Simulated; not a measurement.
# BaHo2IrO5TmCd2, PBE: a self-consistent calculation at fixed positions

Program: an electronic-structure code (development build), plane waves with its own PAW datasets. The cell is a stack of two films. It was generated, and needn't be a real material.

## Input

Lengths are in Å, energies in eV and positions fractional. Keys for the starting density, mixing and convergence are left out.

```yaml
crystal:
  lattice:
    - [5.483201, -0.024758, 0.012054]
    - [-0.016619, 3.563479, -0.005608]
    - [0.023999, -0.016633, 10.761852]
  atoms:
    - { symbol: Ba, position: [0.014627, 0.926676, 0.528234] }
    - { symbol: Ho, position: [0.506736, 0.908537, 0.265729] }
    - { symbol: Ho, position: [0.009525, 0.446153, 0.147113] }
    - { symbol: Ir, position: [0.50771, 0.438204, 0.525397] }
    - { symbol: O, position: [0.497817, 0.927804, 0.517868] }
    - { symbol: O, position: [0.788203, 0.913785, 0.090924] }
    - { symbol: O, position: [0.24743, 0.90167, 0.099049] }
    - { symbol: O, position: [0.761991, 0.449019, 0.333605] }
    - { symbol: O, position: [0.271389, 0.423955, 0.343598] }
    - { symbol: Tm, position: [0.57425, 0.56588, 0.908523] }
    - { symbol: Cd, position: [0.583306, 0.97872, 0.682851] }
    - { symbol: Cd, position: [0.090503, 0.139612, 0.788486] }
kpoints:
  mp_grid: { grid: [4, 5, 2], shift: [0.5, 0.0, 0.5] }
magnetization:
  spin_polarized: false
scf:
  occupations: { method: fermi_dirac }
  lower_state_search: "off"
hamiltonian:
  pseudopotentials: { kind: paw }
  xc: pbe
basis:
  ecutwfc: 420
```

## Result

- Free energy: -72778.8535 eV per cell, -6064.9045 eV per atom (its zero depends on the PAW datasets)
- Energy extrapolated to zero smearing: -72777.9634 eV per cell
- Valence electrons: 162
- k-points at the start of the run: 20
- Spin: not polarised

Electrons near each atom are the smooth valence density's integral over a sphere (radii in Å: Ba 1.40, Ho 1.40, Ir 1.40, O 0.95, Tm 1.40, Cd 1.40). The spheres may overlap, only waves up to 11 Å⁻¹ are summed, and the values aren't ionic charges.

| Atom | Electrons |
|---|---|
| Ba 1 | 7.50 |
| Ho 2 | 19.03 |
| Ho 3 | 19.12 |
| Ir 4 | 17.04 |
| O 5 | 6.17 |
| O 6 | 5.64 |
| O 7 | 5.63 |
| O 8 | 5.59 |
| O 9 | 5.60 |
| Tm 10 | 20.80 |
| Cd 11 | 19.60 |
| Cd 12 | 18.74 |

Long-wave Fourier components of the smooth valence density, as its integral over the cell times exp(-iG·r), in electrons:

| h k l | d, Å | Re | Im |
|---|---|---|---|
| 0 0 1 | 10.762 | -1.82 | 0.47 |
| 1 0 0 | 5.483 | -30.0 | 7.86 |
| 0 0 2 | 5.381 | -17.0 | -8.85 |
| 1 0 1 | 4.894 | 17.1 | -6.55 |
| 1 0 -1 | 4.877 | 24.7 | 9.00 |
| 1 0 2 | 3.849 | -7.74 | -9.86 |
| 1 0 -2 | 3.832 | -10.2 | 19.7 |
| 0 0 3 | 3.587 | -18.9 | 8.76 |
| 0 1 0 | 3.563 | 3.83 | 2.01 |
| 0 1 -1 | 3.386 | -21.6 | -9.65 |
| 0 1 1 | 3.380 | -2.77 | 20.3 |
| 1 0 3 | 3.008 | -35.7 | -30.5 |
| 1 -1 0 | 3.000 | 3.83 | 19.4 |
| 1 0 -3 | 2.996 | -11.4 | 53.9 |

This state isn't known to be the ground state.
